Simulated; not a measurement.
# O6B2La2H2Al2Sr, revPBE: a self-consistent calculation at fixed positions

Program: an electronic-structure code (development build), plane waves with its own PAW datasets. The cell is a stack of two films. It was generated, and needn't be a real material.

## Input

Lengths are in Å, energies in eV and positions fractional. Keys for the starting density, mixing and convergence are left out.

```yaml
crystal:
  lattice:
    - [4.868262, -0.048572, 0.013868]
    - [-0.043152, 4.339768, 0.050188]
    - [0.030133, 0.122741, 10.923982]
  atoms:
    - { symbol: O, position: [0.560249, 0.767216, 0.327625] }
    - { symbol: O, position: [0.053099, 0.017872, 0.458419] }
    - { symbol: B, position: [0.565211, 0.487963, 0.258168] }
    - { symbol: B, position: [0.062823, 0.274266, 0.533309] }
    - { symbol: La, position: [0.56554, 0.895912, 0.55252] }
    - { symbol: La, position: [0.062575, 0.898314, 0.234863] }
    - { symbol: O, position: [0.340427, 0.374989, 0.210549] }
    - { symbol: O, position: [0.831894, 0.872959, 0.013183] }
    - { symbol: O, position: [0.307385, 0.849081, 0.017456] }
    - { symbol: O, position: [0.798182, 0.380732, 0.211825] }
    - { symbol: H, position: [0.110049, 0.412347, 0.6673] }
    - { symbol: H, position: [0.918381, 0.909531, 0.789284] }
    - { symbol: Al, position: [0.488705, 0.401887, 0.66853] }
    - { symbol: Al, position: [0.559664, 0.903601, 0.795853] }
    - { symbol: Sr, position: [0.025008, 0.405242, 0.920658] }
kpoints:
  mp_grid: { grid: [4, 4, 2], shift: [0.0, 0.0, 0.0] }
magnetization:
  spin_polarized: false
scf:
  occupations: { method: fermi_dirac }
  lower_state_search: "off"
hamiltonian:
  pseudopotentials: { kind: paw }
  xc: revpbe
basis:
  ecutwfc: 420
```

## Result

- Free energy: -20901.7468 eV per cell, -1393.4498 eV per atom (its zero depends on the PAW datasets)
- Energy extrapolated to zero smearing: -20901.6549 eV per cell
- Valence electrons: 82
- k-points at the start of the run: 20
- Spin: not polarised

Electrons near each atom are the smooth valence density's integral over a sphere (radii in Å: O 0.95, B 1.15, La 1.40, H 0.66, Al 1.40, Sr 1.40). The spheres may overlap, only waves up to 11 Å⁻¹ are summed, and the values aren't ionic charges.

| Atom | Electrons |
|---|---|
| O 1 | 5.78 |
| O 2 | 5.77 |
| B 3 | 5.62 |
| B 4 | 3.22 |
| La 5 | 8.47 |
| La 6 | 8.11 |
| O 7 | 5.90 |
| O 8 | 5.40 |
| O 9 | 5.36 |
| O 10 | 5.87 |
| H 11 | 0.62 |
| H 12 | 0.65 |
| Al 13 | 2.56 |
| Al 14 | 2.14 |
| Sr 15 | 8.02 |

Long-wave Fourier components of the smooth valence density, as its integral over the cell times exp(-iG·r), in electrons:

| h k l | d, Å | Re | Im |
|---|---|---|---|
| 0 0 1 | 10.922 | 2.14 | -17.3 |
| 0 0 2 | 5.461 | 1.38 | -1.83 |
| 1 0 0 | 4.867 | 4.72 | -0.03 |
| 1 0 1 | 4.456 | 8.05 | -1.59 |
| 1 0 -1 | 4.436 | 9.17 | -2.30 |
| 0 1 0 | 4.338 | 7.50 | 7.35 |
| 0 1 1 | 4.064 | -4.89 | 1.78 |
| 0 1 -1 | 4.001 | -9.36 | -0.31 |
| 1 0 2 | 3.644 | 5.70 | 4.10 |
| 0 0 3 | 3.641 | -0.06 | 18.1 |
| 1 0 -2 | 3.623 | 6.09 | -7.09 |
| 0 1 2 | 3.435 | 11.0 | 6.22 |
| 0 1 -2 | 3.360 | 16.0 | 6.35 |
| 1 -1 0 | 3.271 | 5.02 | 7.35 |

This state isn't known to be the ground state.
